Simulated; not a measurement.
# Pr4Ir7Fe, BLYP +U: a self-consistent calculation at fixed positions

Program: an electronic-structure code (development build), plane waves with its own PAW datasets. The cell is a crystal's, with a point defect. It was generated, and needn't be a real material.

## Input

Lengths are in Å, energies in eV and positions fractional. Keys for the starting density, mixing and convergence are left out.

```yaml
crystal:
  lattice:
    - [-3.934, 7.75039, 4.015669]
    - [3.823324, 0.091548, 3.721897]
    - [3.941374, 3.892133, -0.026502]
  atoms:
    - { symbol: Pr, position: [0.999073, 0.013806, 0.005686] }
    - { symbol: Pr, position: [0.494418, 0.504702, 0.012048] }
    - { symbol: Pr, position: [0.124543, 0.36904, 0.243818] }
    - { symbol: Pr, position: [0.635452, 0.865685, 0.274005] }
    - { symbol: Ir, position: [0.315341, 0.944273, 0.62883] }
    - { symbol: Ir, position: [0.813269, 0.445077, 0.623957] }
    - { symbol: Ir, position: [0.067362, 0.667187, 0.633657] }
    - { symbol: Fe, position: [0.575946, 0.189265, 0.61292] }
    - { symbol: Ir, position: [0.316532, 0.925421, 0.13107] }
    - { symbol: Ir, position: [0.814208, 0.451451, 0.099452] }
    - { symbol: Ir, position: [0.307375, 0.450744, 0.644008] }
    - { symbol: Ir, position: [0.808139, 0.947099, 0.638267] }
kpoints:
  mp_grid: { grid: [2, 4, 4], shift: [0.5, 0.5, 0.5] }
magnetization:
  spin_polarized: false
scf:
  occupations: { method: methfessel_paxton, width: 0.1416 }
hamiltonian:
  pseudopotentials: { kind: paw }
  xc: blyp
  hubbard:
    projectors: atomic
    sites:
      - { species: Fe, l: d, u: 5.96, j: 0.73 }
      - { species: Ir, l: d, u: 2.56, j: 0.68 }
      - { species: Pr, l: f, u: 3.01, j: 0.56 }
basis:
  ecutwfc: 420
```

## Result

- Free energy: -116016.8223 eV per cell, -9668.0685 eV per atom (its zero depends on the PAW datasets)
- Energy extrapolated to zero smearing: -116016.8265 eV per cell
- Valence electrons: 187
- k-points at the start of the run: 16
- Spin: not polarised

Electrons near each atom are the smooth valence density's integral over a sphere (radii in Å: Pr 1.40, Ir 1.40, Fe 1.40). The spheres may overlap, only waves up to 11 Å⁻¹ are summed, and the values aren't ionic charges.

| Atom | Electrons |
|---|---|
| Pr 1 | 10.53 |
| Pr 2 | 10.50 |
| Pr 3 | 10.51 |
| Pr 4 | 10.52 |
| Ir 5 | 16.09 |
| Ir 6 | 16.13 |
| Ir 7 | 16.14 |
| Fe 8 | 15.62 |
| Ir 9 | 16.08 |
| Ir 10 | 16.14 |
| Ir 11 | 16.16 |
| Ir 12 | 16.15 |

Eigenvalues of the Hubbard occupation matrices (for one spin):

- Pr 1 4f: 0.02 0.02 0.02 0.04 0.05 0.05 0.95
- Pr 2 4f: 0.02 0.02 0.03 0.04 0.05 0.06 0.94
- Pr 3 4f: 0.02 0.02 0.02 0.04 0.04 0.05 0.96
- Pr 4 4f: 0.02 0.02 0.03 0.04 0.05 0.06 0.93
- Ir 5 5d: 0.83 0.84 0.88 0.90 0.92
- Ir 6 5d: 0.83 0.84 0.88 0.90 0.92
- Ir 7 5d: 0.85 0.85 0.86 0.91 0.92
- Fe 8 3d: 0.35 0.39 0.94 0.95 0.96
- Ir 9 5d: 0.83 0.84 0.88 0.90 0.92
- Ir 10 5d: 0.83 0.84 0.88 0.91 0.92
- Ir 11 5d: 0.84 0.84 0.88 0.90 0.91
- Ir 12 5d: 0.84 0.84 0.88 0.90 0.91

Long-wave Fourier components of the smooth valence density, as its integral over the cell times exp(-iG·r), in electrons:

| h k l | d, Å | Re | Im |
|---|---|---|---|
| 1 0 0 | 9.091 | 1.17 | 0.85 |
| 0 1 1 | 4.672 | -1.33 | -1.80 |
| 1 0 1 | 4.653 | 1.71 | 0.06 |
| 2 0 0 | 4.545 | -23.8 | 19.0 |
| 0 1 0 | 4.506 | -2.63 | 0.85 |
| 0 0 1 | 4.498 | -18.6 | 22.8 |
| 1 1 1 | 4.458 | -20.4 | -21.7 |
| 1 -1 0 | 4.318 | -22.8 | -15.5 |
| 1 -1 -1 | 3.907 | 5.23 | 3.46 |
| 2 0 1 | 3.859 | 0.54 | 2.02 |
| 1 1 0 | 3.804 | -0.92 | -0.10 |
| 1 0 -1 | 3.607 | 3.66 | -2.60 |
| 2 1 1 | 3.558 | 0.59 | 0.34 |
| 2 -1 0 | 3.488 | 2.93 | 2.53 |

This state isn't known to be the ground state.
